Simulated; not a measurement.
# Pb2F8K2, r2SCAN with spin-orbit coupling: a self-consistent calculation at fixed positions

Program: an electronic-structure code (development build), plane waves with its own PAW datasets. The cell is a known structure type with other elements put in, then strained and with its atoms displaced. It was generated, and needn't be a real material.

## Input

Lengths are in Å, energies in eV and positions fractional. Keys for the starting density, mixing and convergence are left out.

```yaml
crystal:
  lattice:
    - [-0.036593, 6.065777, 0.081769]
    - [5.880086, -0.036593, -0.065678]
    - [2.994777, 2.923669, -6.609032]
  atoms:
    - { symbol: Pb, position: [0.342413, 0.127323, 0.739062] }
    - { symbol: Pb, position: [0.642822, 0.870192, 0.230144] }
    - { symbol: F, position: [0.70496, 0.376811, 0.574658] }
    - { symbol: F, position: [0.875532, 0.705496, 0.091066] }
    - { symbol: F, position: [0.225056, 0.047659, 0.578994] }
    - { symbol: F, position: [0.528138, 0.203014, 0.093819] }
    - { symbol: F, position: [0.294682, 0.613381, 0.426887] }
    - { symbol: F, position: [0.119722, 0.318853, 0.912853] }
    - { symbol: F, position: [0.792249, 0.993321, 0.408138] }
    - { symbol: F, position: [0.451099, 0.783027, 0.928139] }
    - { symbol: K, position: [0.829937, 0.601385, 0.782303] }
    - { symbol: K, position: [0.125731, 0.375146, 0.259736] }
kpoints:
  mp_grid: { grid: [3, 4, 3], shift: [0.0, 0.5, 0.0] }
magnetization:
  noncollinear: true
  spin_orbit: true
scf:
  occupations: { method: fermi_dirac }
hamiltonian:
  pseudopotentials: { kind: paw_fr }
  xc: r2scan
basis:
  ecutwfc: 500
```

## Result

- Free energy: -33340.3139 eV per cell, -2778.3595 eV per atom (its zero depends on the PAW datasets)
- Energy extrapolated to zero smearing: -33340.2228 eV per cell
- Valence electrons: 102
- k-points at the start of the run: 18
- Spin: spinor wavefunctions, with every site's spin moment under 0.01 μB

Electrons near each atom are the smooth valence density's integral over a sphere (radii in Å: Pb 1.40, F 0.96, K 1.40). The spheres may overlap, only waves up to 11 Å⁻¹ are summed, and the values aren't ionic charges.

| Atom | Electrons |
|---|---|
| Pb 1 | 12.17 |
| Pb 2 | 12.03 |
| F 3 | 6.65 |
| F 4 | 6.73 |
| F 5 | 6.80 |
| F 6 | 6.69 |
| F 7 | 6.66 |
| F 8 | 6.66 |
| F 9 | 6.66 |
| F 10 | 6.66 |
| K 11 | 7.83 |
| K 12 | 7.84 |

Long-wave Fourier components of the smooth valence density, as its integral over the cell times exp(-iG·r), in electrons:

| h k l | d, Å | Re | Im |
|---|---|---|---|
| 0 0 1 | 6.614 | 1.18 | -1.46 |
| 1 0 0 | 5.569 | -8.60 | -0.24 |
| 1 0 1 | 5.457 | 11.4 | 2.23 |
| 0 1 1 | 5.416 | 7.82 | 3.23 |
| 0 1 0 | 5.329 | 5.95 | -2.19 |
| 1 -1 0 | 4.246 | 2.39 | 1.13 |
| 1 1 1 | 4.196 | 2.53 | 0.05 |
| 1 -1 -1 | 3.631 | -27.8 | -0.59 |
| 1 0 -1 | 3.613 | -13.3 | 2.65 |
| 0 1 2 | 3.565 | -11.6 | -4.06 |
| 1 1 0 | 3.548 | -28.1 | -2.40 |
| 1 1 2 | 3.538 | 29.2 | 4.25 |
| 1 0 2 | 3.521 | 8.35 | 3.38 |
| 1 -1 1 | 3.518 | 27.6 | 1.71 |

A later search on this cell and these settings reached a lower state, so the state above isn't the ground state.
